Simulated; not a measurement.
# PLiS4Zn, a composed functional: a self-consistent calculation at fixed positions

Program: an electronic-structure code (development build), plane waves with its own PAW datasets. The cell is a slab in vacuum. It was generated, and needn't be a real material.

## Input

Lengths are in Å, energies in eV and positions fractional. Keys for the starting density, mixing and convergence are left out.

```yaml
crystal:
  lattice:
    - [5.835669, 0.0, 0.0]
    - [3.098132, 9.984306, 0.0]
    - [0.0, 0.0, 12.330023]
  atoms:
    - { symbol: P, position: [0.887976, 0.483179, 0.105551] }
    - { symbol: Li, position: [0.706255, 0.843532, 0.154996] }
    - { symbol: S, position: [0.41923, 0.954891, 0.015488] }
    - { symbol: S, position: [0.172421, 0.321357, 0.092637] }
    - { symbol: S, position: [0.034912, 0.658087, 0.148867] }
    - { symbol: S, position: [0.91108, 0.031738, 0.198637] }
    - { symbol: Zn, position: [0.072096, 0.13153, 0.060209] }
kpoints:
  mp_grid: { grid: [3, 2, 1], shift: [0.5, 0.0, 0.0] }
magnetization:
  spin_polarized: false
scf:
  occupations: { method: fermi_dirac }
  lower_state_search: "off"
hamiltonian:
  pseudopotentials: { kind: paw }
  xc: { exchange: rpw86, correlation: lda }
basis:
  ecutwfc: 420
```

## Result

- Free energy: -8108.8096 eV per cell, -1158.4014 eV per atom (its zero depends on the PAW datasets)
- Energy extrapolated to zero smearing: -8108.6712 eV per cell
- Valence electrons: 44
- k-points at the start of the run: 4
- Spin: not polarised

Electrons near each atom are the smooth valence density's integral over a sphere (radii in Å: P 1.39, Li 1.40, S 1.32, Zn 1.40). The spheres may overlap, only waves up to 11 Å⁻¹ are summed, and the values aren't ionic charges.

| Atom | Electrons |
|---|---|
| P 1 | 4.45 |
| Li 2 | 2.69 |
| S 3 | 5.04 |
| S 4 | 5.45 |
| S 5 | 5.14 |
| S 6 | 5.02 |
| Zn 7 | 11.25 |

Long-wave Fourier components of the smooth valence density, as its integral over the cell times exp(-iG·r), in electrons:

| h k l | d, Å | Re | Im |
|---|---|---|---|
| 0 0 1 | 12.330 | 31.7 | -23.3 |
| 0 1 0 | 9.984 | 10.2 | -6.39 |
| 0 1 1 | 7.759 | 6.23 | -10.0 |
| 0 1 -1 | 7.759 | 9.11 | -3.55 |
| 0 0 2 | 6.165 | 9.20 | -26.6 |
| 1 1 0 | 5.628 | -6.95 | -9.23 |
| 1 0 0 | 5.574 | 18.2 | -5.11 |
| 0 1 2 | 5.246 | 0.34 | -9.06 |
| 0 1 -2 | 5.246 | 8.67 | -4.94 |
| 1 1 1 | 5.120 | -6.83 | -8.87 |
| 1 1 -1 | 5.120 | -6.96 | -13.0 |
| 1 0 1 | 5.079 | 12.3 | -19.1 |
| 1 0 -1 | 5.079 | 11.2 | 5.94 |
| 0 2 0 | 4.992 | 4.90 | -7.41 |

This state isn't known to be the ground state.
